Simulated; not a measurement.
# DyBr6LiRb2, PBE +U: a self-consistent calculation at fixed positions

Program: an electronic-structure code (development build), plane waves with its own PAW datasets. The cell is strained, with displaced atoms. It was generated, and needn't be a real material.

## Input

Lengths are in Å, energies in eV and positions fractional. Keys for the starting density, mixing and convergence are left out.

```yaml
crystal:
  lattice:
    - [-0.124414, 7.841718, 0.208342]
    - [7.667608, -0.124414, 0.099611]
    - [3.70023, 3.709384, -5.694915]
  atoms:
    - { symbol: Dy, position: [0.99592, 4.4e-05, 0.002619] }
    - { symbol: Br, position: [0.251522, 0.2577, 0.501926] }
    - { symbol: Br, position: [0.749633, 0.743823, 0.509793] }
    - { symbol: Li, position: [0.503068, 0.503222, 0.994939] }
    - { symbol: Br, position: [0.245938, 0.247275, 0.00829] }
    - { symbol: Br, position: [0.250246, 0.74867, 0.99688] }
    - { symbol: Br, position: [0.758616, 0.752788, 0.994815] }
    - { symbol: Br, position: [0.74846, 0.249112, 0.001733] }
    - { symbol: Rb, position: [0.740212, 0.242818, 0.501214] }
    - { symbol: Rb, position: [0.25113, 0.755379, 0.495509] }
kpoints:
  mp_grid: { grid: [3, 3, 3], shift: [0.5, 0.5, 0.5] }
magnetization:
  spin_polarized: true
scf:
  occupations: { method: fermi_dirac }
hamiltonian:
  pseudopotentials: { kind: paw }
  xc: pbe
  hubbard:
    projectors: all-electron-ortho-atomic
    sites: [{ species: Dy, l: f, u_eff: 6.97 }]
basis:
  ecutwfc: 420
```

## Result

- Free energy: -34060.8852 eV per cell, -3406.0885 eV per atom (its zero depends on the PAW datasets)
- Energy extrapolated to zero smearing: -34060.8852 eV per cell
- Valence electrons: 83
- k-points at the start of the run: 14
- Spin: collinear
- Total spin moment of the cell: about 5.0 μB

Electrons near each atom are the smooth valence density's integral over a sphere (radii in Å: Dy 1.40, Br 1.40, Li 1.40, Rb 1.40). The spheres may overlap, only waves up to 11 Å⁻¹ are summed, and the values aren't ionic charges. The spin moments are the program's own, from other spheres that don't overlap.

| Atom | Electrons | Spin moment, μB |
|---|---|---|
| Dy 1 | 17.65 | 4.98 |
| Br 2 | 6.08 | -0.01 |
| Br 3 | 6.08 | -0.01 |
| Li 4 | 2.44 | 0.00 |
| Br 5 | 6.13 | -0.01 |
| Br 6 | 6.11 | -0.01 |
| Br 7 | 6.15 | -0.01 |
| Br 8 | 6.12 | -0.01 |
| Rb 9 | 7.42 | 0.00 |
| Rb 10 | 7.42 | 0.00 |

Eigenvalues of the Hubbard occupation matrices (spin up; spin down):

- Dy 1 4f: 1.00 1.00 1.00 1.00 1.00 1.00 1.00; 0.00 0.01 0.01 0.01 0.02 1.00 1.00

Long-wave Fourier components of the smooth valence density, as its integral over the cell times exp(-iG·r), in electrons:

| h k l | d, Å | Re | Im |
|---|---|---|---|
| 1 0 0 | 6.669 | 14.9 | 0.45 |
| 0 1 0 | 6.487 | 15.2 | 0.05 |
| 1 0 1 | 6.352 | 15.0 | 0.13 |
| 0 1 1 | 6.331 | 14.3 | -0.33 |
| 0 0 1 | 5.841 | 16.7 | 0.02 |
| 1 -1 0 | 5.570 | 16.5 | 0.03 |
| 1 1 1 | 5.388 | 16.4 | -0.51 |
| 1 1 0 | 4.074 | 19.2 | 0.96 |
| 1 -1 -1 | 4.068 | 19.2 | 0.38 |
| 1 -1 1 | 3.995 | 19.1 | 0.66 |
| 2 0 1 | 3.915 | 18.9 | 1.06 |
| 1 1 2 | 3.857 | 18.8 | 1.67 |
| 0 2 1 | 3.831 | 18.7 | -0.48 |
| 1 0 -1 | 3.562 | 13.1 | 0.70 |

This state isn't known to be the ground state. An open f shell has many self-consistent states, and a run often ends in a higher one.
